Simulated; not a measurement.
# Si4Co2Ho2, PBE: a self-consistent calculation at fixed positions

Program: an electronic-structure code (development build), plane waves with its own PAW datasets. The cell is a known structure type with other elements put in, at an estimated volume. It was generated, and needn't be a real material.

## Input

Lengths are in Å, energies in eV and positions fractional. Keys for the starting density, mixing and convergence are left out.

```yaml
crystal:
  lattice:
    - [4.36474812, 0.0, 0.0]
    - [0.0, 3.95960981, 0.0]
    - [-1.71755938, 0.0, 7.89065552]
  atoms:
    - { symbol: Si, position: [0.0336, 0.25, 0.0899] }
    - { symbol: Si, position: [0.9664, 0.75, 0.9101] }
    - { symbol: Co, position: [0.1179, 0.25, 0.3877], spin: 3.0 }
    - { symbol: Co, position: [0.8821, 0.75, 0.6123], spin: 3.0 }
    - { symbol: Ho, position: [0.4122, 0.25, 0.7988], spin: 4.0 }
    - { symbol: Ho, position: [0.5878, 0.75, 0.2012], spin: 4.0 }
    - { symbol: Si, position: [0.6697, 0.25, 0.4926] }
    - { symbol: Si, position: [0.3303, 0.75, 0.5074] }
kpoints:
  mp_grid: { grid: [4, 5, 3], shift: [0.0, 0.5, 0.5] }
magnetization:
  spin_polarized: true
scf:
  occupations: { method: fermi_dirac, width: 0.0193 }
hamiltonian:
  pseudopotentials: { kind: paw }
  xc: pbe
basis:
  ecutwfc: 420
```

## Result

- Free energy: -35439.8370 eV per cell, -4429.9796 eV per atom (its zero depends on the PAW datasets)
- Energy extrapolated to zero smearing: -35439.8287 eV per cell
- Valence electrons: 92
- k-points at the start of the run: 21
- Spin: collinear
- Total spin moment of the cell: about 7.4 μB

Electrons near each atom are the smooth valence density's integral over a sphere (radii in Å: Si 1.40, Co 1.39, Ho 1.40). The spheres may overlap, only waves up to 11 Å⁻¹ are summed, and the values aren't ionic charges. The spin moments are the program's own, from other spheres that don't overlap.

| Atom | Electrons | Spin moment, μB |
|---|---|---|
| Si 1 | 3.47 | -0.01 |
| Si 2 | 3.47 | -0.01 |
| Co 3 | 17.08 | 0.11 |
| Co 4 | 17.08 | 0.11 |
| Ho 5 | 18.90 | 3.58 |
| Ho 6 | 18.90 | 3.58 |
| Si 7 | 3.82 | 0.00 |
| Si 8 | 3.82 | 0.00 |

Long-wave Fourier components of the smooth valence density, as the integral over the cell of the density times exp(-iG·r), in electrons:

| h k l | d, Å | Re | Im |
|---|---|---|---|
| 0 0 1 | 7.891 | -14.0 | 0.00 |
| 1 0 0 | 4.265 | -4.33 | 0.00 |
| 1 0 -1 | 4.138 | -22.4 | 0.00 |
| 0 0 2 | 3.945 | -15.9 | 0.00 |
| 0 1 1 | 3.539 | 8.88 | 0.00 |
| 0 1 -1 | 3.539 | -8.88 | 0.00 |
| 1 0 1 | 3.457 | -16.1 | 0.00 |
| 1 0 -2 | 3.263 | -2.68 | 0.00 |
| 1 1 0 | 2.902 | -29.3 | 0.00 |
| 1 -1 0 | 2.902 | 29.3 | 0.00 |
| 1 1 -1 | 2.861 | 40.5 | 0.00 |
| 1 -1 -1 | 2.861 | -40.5 | 0.00 |
| 0 1 2 | 2.795 | 37.3 | 0.00 |
| 0 1 -2 | 2.795 | -37.3 | 0.00 |

This state isn't known to be the ground state. An open f shell has many self-consistent states, and a run often ends in a higher one.
